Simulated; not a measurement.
# Ge2YbMg2, r2SCAN: a self-consistent calculation at fixed positions

Program: an electronic-structure code (development build), plane waves with its own PAW datasets. The cell is a known structure type with other elements put in, at an estimated volume. It was generated, and needn't be a real material.

## Input

Lengths are in Å, energies in eV and positions fractional. Keys for the starting density, mixing and convergence are left out.

```yaml
crystal:
  lattice:
    - [4.334785, 0.0, 0.0]
    - [-2.167393, 3.754036, 0.0]
    - [0.0, 0.0, 7.028877]
  atoms:
    - { symbol: Ge, position: [0.6667, 0.3333, 0.24529] }
    - { symbol: Ge, position: [0.3333, 0.6667, 0.75471] }
    - { symbol: Yb, position: [0.0, 0.0, 0.0] }
    - { symbol: Mg, position: [0.6667, 0.3333, 0.6317] }
    - { symbol: Mg, position: [0.3333, 0.6667, 0.3683] }
kpoints:
  mp_grid: { grid: [5, 5, 3], shift: [0.0, 0.0, 0.5] }
magnetization:
  spin_polarized: false
scf:
  occupations: { method: methfessel_paxton, width: 0.1176 }
  lower_state_search: standard
hamiltonian:
  pseudopotentials: { kind: paw }
  xc: r2scan
basis:
  ecutwfc: 500
```

## Result

- Free energy: -26266.4744 eV per cell, -5253.2949 eV per atom (its zero depends on the PAW datasets)
- Energy extrapolated to zero smearing: -26266.4761 eV per cell
- Valence electrons: 72
- k-points at the start of the run: 24
- Spin: not polarised

Electrons near each atom are the smooth valence density's integral over a sphere (radii in Å: Ge 1.40, Yb 1.40, Mg 1.40). The spheres may overlap, only waves up to 11 Å⁻¹ are summed, and the values aren't ionic charges.

| Atom | Electrons |
|---|---|
| Ge 1 | 13.07 |
| Ge 2 | 13.07 |
| Yb 3 | 21.94 |
| Mg 4 | 9.06 |
| Mg 5 | 9.06 |

Long-wave Fourier components of the smooth valence density, as its integral over the cell times exp(-iG·r), in electrons:

| h k l | d, Å | Re | Im |
|---|---|---|---|
| 0 0 1 | 7.029 | 10.4 | 0.00 |
| 1 0 0 | 3.754 | -0.30 | 0.00 |
| 0 1 0 | 3.754 | -0.30 | 0.00 |
| 1 -1 0 | 3.754 | -0.32 | 0.00 |
| 0 0 2 | 3.514 | -4.63 | 0.00 |
| 0 1 1 | 3.311 | 13.6 | 0.00 |
| 0 1 -1 | 3.311 | 30.4 | 0.00 |
| 1 0 1 | 3.311 | 30.4 | 0.00 |
| 1 0 -1 | 3.311 | 13.6 | 0.00 |
| 1 -1 1 | 3.311 | 13.6 | 0.00 |
| 1 -1 -1 | 3.311 | 30.4 | 0.00 |
| 0 1 2 | 2.566 | 11.9 | 0.00 |
| 0 1 -2 | 2.566 | 36.4 | 0.00 |
| 1 0 2 | 2.566 | 36.4 | 0.00 |

This state isn't known to be the ground state.
